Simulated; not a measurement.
# B6Ru2Se, r2SCAN: a self-consistent calculation at fixed positions

Program: an electronic-structure code (development build), plane waves with its own PAW datasets. The cell is a crystal's, with a point defect. It was generated, and needn't be a real material.

## Input

Lengths are in Å, energies in eV and positions fractional. Keys for the starting density, mixing and convergence are left out.

```yaml
crystal:
  lattice:
    - [7.522127, 0.039088, 0.061314]
    - [0.019544, 3.624915, -0.025043]
    - [0.030657, -0.025043, 3.560637]
  atoms:
    - { symbol: B, position: [0.987593, 0.483962, 0.521978] }
    - { symbol: B, position: [0.504013, 0.50532, 0.503888] }
    - { symbol: B, position: [0.269434, 0.014253, 0.533195] }
    - { symbol: B, position: [0.758574, 0.005801, 0.526595] }
    - { symbol: B, position: [0.261382, 0.488219, 0.971692] }
    - { symbol: B, position: [0.730672, 0.443027, 0.966444] }
    - { symbol: Ru, position: [0.98713, 0.024246, 0.037248] }
    - { symbol: Ru, position: [0.497998, 0.905119, 0.962151] }
    - { symbol: Se, position: [0.776023, 0.440664, 0.499082] }
kpoints:
  mp_grid: { grid: [3, 5, 5], shift: [0.5, 0.0, 0.0] }
magnetization:
  spin_polarized: false
scf:
  occupations: { method: fermi_dirac, width: 0.0352 }
  lower_state_search: "off"
hamiltonian:
  pseudopotentials: { kind: paw }
  xc: r2scan
basis:
  ecutwfc: 500
```

## Result

- Free energy: -18175.1914 eV per cell, -2019.4657 eV per atom (its zero depends on the PAW datasets)
- Energy extrapolated to zero smearing: -18175.1813 eV per cell
- Valence electrons: 66
- k-points at the start of the run: 38
- Spin: not polarised

Electrons near each atom are the smooth valence density's integral over a sphere (radii in Å: B 1.15, Ru 1.40, Se 1.40). The spheres may overlap, only waves up to 11 Å⁻¹ are summed, and the values aren't ionic charges.

| Atom | Electrons |
|---|---|
| B 1 | 3.37 |
| B 2 | 2.63 |
| B 3 | 2.21 |
| B 4 | 3.75 |
| B 5 | 2.21 |
| B 6 | 3.51 |
| Ru 7 | 15.02 |
| Ru 8 | 15.19 |
| Se 9 | 17.57 |

Long-wave Fourier components of the smooth valence density, as its integral over the cell times exp(-iG·r), in electrons:

| h k l | d, Å | Re | Im |
|---|---|---|---|
| 1 0 0 | 7.521 | 1.70 | 16.0 |
| 2 0 0 | 3.760 | 7.79 | 6.74 |
| 0 1 0 | 3.624 | 5.79 | -0.86 |
| 0 0 1 | 3.560 | 6.21 | 1.58 |
| 1 1 0 | 3.279 | 4.82 | -18.2 |
| 1 -1 0 | 3.252 | -4.64 | -1.51 |
| 1 0 1 | 3.239 | -1.91 | -15.5 |
| 1 0 -1 | 3.197 | -2.30 | -5.94 |
| 2 1 0 | 2.624 | 23.0 | 6.36 |
| 2 0 1 | 2.607 | 23.7 | -2.70 |
| 2 -1 0 | 2.596 | 20.3 | -8.52 |
| 2 0 -1 | 2.564 | 23.0 | -1.77 |
| 0 1 -1 | 2.558 | 22.9 | 7.03 |
| 0 1 1 | 2.522 | 20.1 | 6.22 |

This state isn't known to be the ground state.
